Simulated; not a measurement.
# Co2Ca2N2, a composed functional: a self-consistent calculation at fixed positions

Program: an electronic-structure code (development build), plane waves with its own PAW datasets. The cell is a known structure type with other elements put in, at an estimated volume. It was generated, and needn't be a real material.

## Input

Lengths are in Å, energies in eV and positions fractional. Keys for the starting density, mixing and convergence are left out.

```yaml
crystal:
  lattice:
    - [3.451222, 0.0, 0.0]
    - [0.0, 3.451222, 0.0]
    - [0.0, 0.0, 7.306536]
  atoms:
    - { symbol: Co, position: [0.0, 0.5, 0.0839], spin: 3.0 }
    - { symbol: Co, position: [0.5, 0.0, 0.9161], spin: 3.0 }
    - { symbol: Ca, position: [0.0, 0.5, 0.6503], spin: 0.0 }
    - { symbol: Ca, position: [0.5, 0.0, 0.3497], spin: 0.0 }
    - { symbol: "N", position: [0.0, 0.5, 0.33], spin: 0.0 }
    - { symbol: "N", position: [0.5, 0.0, 0.67], spin: 0.0 }
kpoints:
  mp_grid: { grid: [5, 5, 3], shift: [0, 0, 0] }
magnetization:
  spin_polarized: true
scf:
  occupations: { method: fermi_dirac }
hamiltonian:
  pseudopotentials: { kind: paw }
  xc: { exchange: pbe, correlation: pbe, exx: { coeff: 0.387 } }
basis:
  ecutwfc: 420
```

## Result

- Free energy: -14654.6608 eV per cell, -2442.4435 eV per atom (its zero depends on the PAW datasets)
- Energy extrapolated to zero smearing: -14654.6564 eV per cell
- Valence electrons: 64
- k-points at the start of the run: 12
- Spin: collinear
- Total spin moment of the cell: about 6.0 μB

Electrons near each atom are the smooth valence density's integral over a sphere (radii in Å: Co 1.39, Ca 1.40, N 1.02). The spheres may overlap, only waves up to 11 Å⁻¹ are summed, and the values aren't ionic charges. The spin moments are the program's own, from other spheres that don't overlap.

| Atom | Electrons | Spin moment, μB |
|---|---|---|
| Co 1 | 16.57 | 2.46 |
| Co 2 | 16.57 | 2.46 |
| Ca 3 | 8.70 | 0.01 |
| Ca 4 | 8.70 | 0.01 |
| N 5 | 4.95 | 0.34 |
| N 6 | 4.95 | 0.34 |

Long-wave Fourier components of the smooth valence density, as its integral over the cell times exp(-iG·r), in electrons:

| h k l | d, Å | Re | Im |
|---|---|---|---|
| 0 0 1 | 7.306 | 12.6 | 0.00 |
| 0 0 2 | 3.653 | 4.94 | 0.00 |
| 0 1 1 | 3.121 | 0.00 | 9.67 |
| 0 1 -1 | 3.121 | 0.00 | -9.67 |
| 1 0 1 | 3.121 | 0.00 | -9.67 |
| 1 0 -1 | 3.121 | 0.00 | 9.67 |
| 0 1 2 | 2.509 | 0.00 | 23.6 |
| 0 1 -2 | 2.509 | 0.00 | -23.6 |
| 1 0 2 | 2.509 | 0.00 | -23.6 |
| 1 0 -2 | 2.509 | 0.00 | 23.6 |
| 1 1 0 | 2.440 | -36.9 | 0.00 |
| 1 -1 0 | 2.440 | -36.9 | 0.00 |
| 0 0 3 | 2.436 | 14.4 | 0.00 |
| 1 1 1 | 2.315 | -10.6 | 0.00 |

This state isn't known to be the ground state.
